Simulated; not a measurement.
# Be2Co2, r2SCAN: a self-consistent calculation at fixed positions

Program: an electronic-structure code (development build), plane waves with its own PAW datasets. The cell is disordered. It was generated, and needn't be a real material.

## Input

Lengths are in Å, energies in eV and positions fractional. Keys for the starting density, mixing and convergence are left out.

```yaml
crystal:
  lattice:
    - [2.835173, 0.249726, -0.666339]
    - [0.348435, 3.572849, 0.510699]
    - [-0.239259, -0.121887, 3.57336]
  atoms:
    - { symbol: Be, position: [0.130006, 0.725758, 0.493099] }
    - { symbol: Be, position: [0.944705, 0.497286, 0.920623] }
    - { symbol: Co, position: [0.761177, 0.280483, 0.401852] }
    - { symbol: Co, position: [0.419784, 0.868438, 0.046613] }
kpoints:
  mp_grid: { grid: [7, 5, 5], shift: [0.0, 0.5, 0.5] }
magnetization:
  spin_polarized: false
scf:
  occupations: { method: fermi_dirac }
  lower_state_search: "off"
hamiltonian:
  pseudopotentials: { kind: paw }
  xc: r2scan
basis:
  ecutwfc: 500
```

## Result

- Free energy: -10447.6929 eV per cell, -2611.9232 eV per atom (its zero depends on the PAW datasets)
- Energy extrapolated to zero smearing: -10447.6289 eV per cell
- Valence electrons: 38
- k-points at the start of the run: 88
- Spin: not polarised

Electrons near each atom are the smooth valence density's integral over a sphere (radii in Å: Be 1.31, Co 1.39). The spheres may overlap, only waves up to 11 Å⁻¹ are summed, and the values aren't ionic charges.

| Atom | Electrons |
|---|---|
| Be 1 | 3.09 |
| Be 2 | 3.02 |
| Co 3 | 17.31 |
| Co 4 | 17.38 |

Long-wave Fourier components of the smooth valence density, as its integral over the cell times exp(-iG·r), in electrons:

| h k l | d, Å | Re | Im |
|---|---|---|---|
| 0 1 0 | 3.546 | 5.55 | -2.42 |
| 0 0 1 | 3.384 | 1.79 | -11.2 |
| 1 0 0 | 2.745 | -8.81 | 5.99 |
| 0 1 1 | 2.658 | 5.00 | 16.2 |
| 1 0 -1 | 2.562 | -15.3 | -16.9 |
| 1 1 0 | 2.394 | 7.96 | -13.5 |
| 0 1 -1 | 2.281 | 12.1 | 16.8 |
| 1 1 -1 | 2.135 | -6.04 | -2.36 |
| 1 -1 -1 | 2.023 | -1.16 | -4.21 |
| 1 -1 0 | 2.000 | -18.7 | 1.79 |
| 1 0 1 | 1.864 | -4.11 | -9.55 |
| 1 1 1 | 1.813 | -12.6 | -10.5 |
| 0 2 0 | 1.773 | -8.64 | 11.7 |
| 1 0 -2 | 1.699 | 4.00 | -4.96 |

This state isn't known to be the ground state.
